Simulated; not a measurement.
# S8Zn2In4, a composed functional: a self-consistent calculation at fixed positions

Program: an electronic-structure code (development build), plane waves with its own PAW datasets. The cell matches entry 1539764 of the Crystallography Open Database, at 0.976 times its volume per atom.

## Input

Lengths are in Å, energies in eV and positions fractional. Keys for the starting density, mixing and convergence are left out.

```yaml
crystal:
  lattice:
    - [3.839132, 0.0, 0.0]
    - [-1.919566, 3.324787, 0.0]
    - [-1.919566, 1.108259, 24.519523]
  atoms:
    - { symbol: S, position: [0.0804, 0.9196, 0.2412] }
    - { symbol: S, position: [0.7097, 0.2903, 0.129] }
    - { symbol: Zn, position: [0.5093, 0.4907, 0.528] }
    - { symbol: S, position: [0.9137, 0.0863, 0.741] }
    - { symbol: S, position: [0.5429, 0.4571, 0.6288] }
    - { symbol: S, position: [0.6259, 0.3741, 0.8778] }
    - { symbol: In, position: [0.1128, 0.8872, 0.3384] }
    - { symbol: In, position: [0.2271, 0.7729, 0.6813] }
    - { symbol: S, position: [0.1653, 0.8347, 0.4959] }
    - { symbol: In, position: [0.9472, 0.0528, 0.8415] }
    - { symbol: In, position: [0.3943, 0.6057, 0.183] }
    - { symbol: S, position: [0.4579, 0.5421, 0.3738] }
    - { symbol: S, position: [0.0, 0.0, 0.0] }
    - { symbol: Zn, position: [0.6773, 0.3227, 0.0318] }
kpoints:
  mp_grid: { grid: [5, 5, 1], shift: [0.0, 0.0, 0.5] }
magnetization:
  spin_polarized: false
scf:
  occupations: { method: fermi_dirac }
  lower_state_search: "off"
hamiltonian:
  pseudopotentials: { kind: paw }
  xc: { exchange: r2scan, correlation: pbe }
basis:
  ecutwfc: 500
```

## Result

- Free energy: -36354.3111 eV per cell, -2596.7365 eV per atom (its zero depends on the PAW datasets)
- Energy extrapolated to zero smearing: -36354.3035 eV per cell
- Valence electrons: 124
- k-points at the start of the run: 9
- Spin: not polarised

Electrons near each atom are the smooth valence density's integral over a sphere (radii in Å: S 1.32, Zn 1.40, In 1.40). The spheres may overlap, only waves up to 11 Å⁻¹ are summed, and the values aren't ionic charges.

| Atom | Electrons |
|---|---|
| S 1 | 5.49 |
| S 2 | 5.43 |
| Zn 3 | 11.32 |
| S 4 | 5.44 |
| S 5 | 5.43 |
| S 6 | 5.51 |
| In 7 | 11.67 |
| In 8 | 11.38 |
| S 9 | 5.39 |
| In 10 | 11.61 |
| In 11 | 11.38 |
| S 12 | 5.53 |
| S 13 | 5.39 |
| Zn 14 | 11.38 |

Long-wave Fourier components of the smooth valence density, as its integral over the cell times exp(-iG·r), in electrons:

| h k l | d, Å | Re | Im |
|---|---|---|---|
| 0 0 1 | 24.520 | 0.13 | -0.73 |
| 0 0 2 | 12.260 | -5.39 | -5.86 |
| 0 0 3 | 8.173 | 0.08 | 0.21 |
| 0 0 4 | 6.130 | -0.94 | -5.84 |
| 0 0 5 | 4.904 | -1.98 | -1.64 |
| 0 0 6 | 4.087 | 43.2 | -34.0 |
| 0 0 7 | 3.503 | -1.60 | -2.15 |
| 0 1 0 | 3.321 | -2.95 | 4.65 |
| 1 0 0 | 3.321 | -2.95 | -4.65 |
| 1 -1 -1 | 3.321 | -2.96 | 4.63 |
| 0 1 1 | 3.311 | 12.6 | -12.8 |
| 1 0 -1 | 3.311 | 12.6 | 12.8 |
| 1 -1 0 | 3.311 | 12.6 | -12.8 |
| 0 1 -1 | 3.272 | 0.04 | -25.0 |

This state isn't known to be the ground state.
